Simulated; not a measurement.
# Rh6CaTa4, PBE: a self-consistent calculation at fixed positions

Program: an electronic-structure code (development build), plane waves with its own PAW datasets. The cell is disordered. It was generated, and needn't be a real material.

## Input

Lengths are in Å, energies in eV and positions fractional. Keys for the starting density, mixing and convergence are left out.

```yaml
crystal:
  lattice:
    - [6.413621, -0.190757, -0.848943]
    - [-0.494607, 5.092196, 0.947115]
    - [0.2601, 0.077931, 5.275027]
  atoms:
    - { symbol: Rh, position: [0.786563, 0.406383, 0.305991] }
    - { symbol: Rh, position: [0.404033, 0.052031, 0.764239] }
    - { symbol: Rh, position: [0.200582, 0.702519, 0.293413] }
    - { symbol: Ca, position: [0.45006, 0.571247, 0.945385] }
    - { symbol: Ta, position: [0.09229, 0.282912, 0.790028] }
    - { symbol: Ta, position: [0.12438, 0.206907, 0.307723] }
    - { symbol: Ta, position: [0.735198, 0.936155, 0.561112] }
    - { symbol: Ta, position: [0.848028, 0.880515, 0.067994] }
    - { symbol: Rh, position: [0.714337, 0.355933, 0.748691] }
    - { symbol: Rh, position: [0.481049, 0.106734, 0.20131] }
    - { symbol: Rh, position: [0.086842, 0.777636, 0.687891] }
kpoints:
  mp_grid: { grid: [3, 4, 4], shift: [0.5, 0.0, 0.5] }
magnetization:
  spin_polarized: false
scf:
  occupations: { method: fermi_dirac }
  lower_state_search: "off"
hamiltonian:
  pseudopotentials: { kind: paw }
  xc: pbe
basis:
  ecutwfc: 420
```

## Result

- Free energy: -79958.8355 eV per cell, -7268.9850 eV per atom (its zero depends on the PAW datasets)
- Energy extrapolated to zero smearing: -79958.6724 eV per cell
- Valence electrons: 164
- k-points at the start of the run: 24
- Spin: not polarised

Electrons near each atom are the smooth valence density's integral over a sphere (radii in Å: Rh 1.40, Ca 1.40, Ta 1.40). The spheres may overlap, only waves up to 11 Å⁻¹ are summed, and the values aren't ionic charges.

| Atom | Electrons |
|---|---|
| Rh 1 | 16.73 |
| Rh 2 | 16.88 |
| Rh 3 | 16.52 |
| Ca 4 | 9.18 |
| Ta 5 | 11.68 |
| Ta 6 | 11.67 |
| Ta 7 | 11.60 |
| Ta 8 | 11.52 |
| Rh 9 | 16.75 |
| Rh 10 | 16.77 |
| Rh 11 | 16.83 |

Long-wave Fourier components of the smooth valence density, as its integral over the cell times exp(-iG·r), in electrons:

| h k l | d, Å | Re | Im |
|---|---|---|---|
| 1 0 0 | 6.392 | 4.31 | 0.32 |
| 0 0 1 | 5.176 | -2.52 | 3.52 |
| 0 1 0 | 5.061 | 12.3 | -10.2 |
| 1 -1 0 | 4.255 | -25.7 | -23.9 |
| 1 0 -1 | 4.138 | -11.3 | -1.39 |
| 0 1 1 | 4.001 | -0.09 | 2.32 |
| 1 0 1 | 3.917 | -13.6 | -3.17 |
| 1 1 0 | 3.732 | 3.49 | 4.15 |
| 1 -1 -1 | 3.645 | 6.19 | -1.89 |
| 0 1 -1 | 3.328 | -0.88 | -6.85 |
| 2 0 0 | 3.196 | -10.6 | -7.83 |
| 1 1 1 | 3.184 | -0.92 | 3.22 |
| 1 -1 1 | 3.017 | 16.7 | 7.40 |
| 1 1 -1 | 2.891 | -4.45 | -1.41 |

This state isn't known to be the ground state.
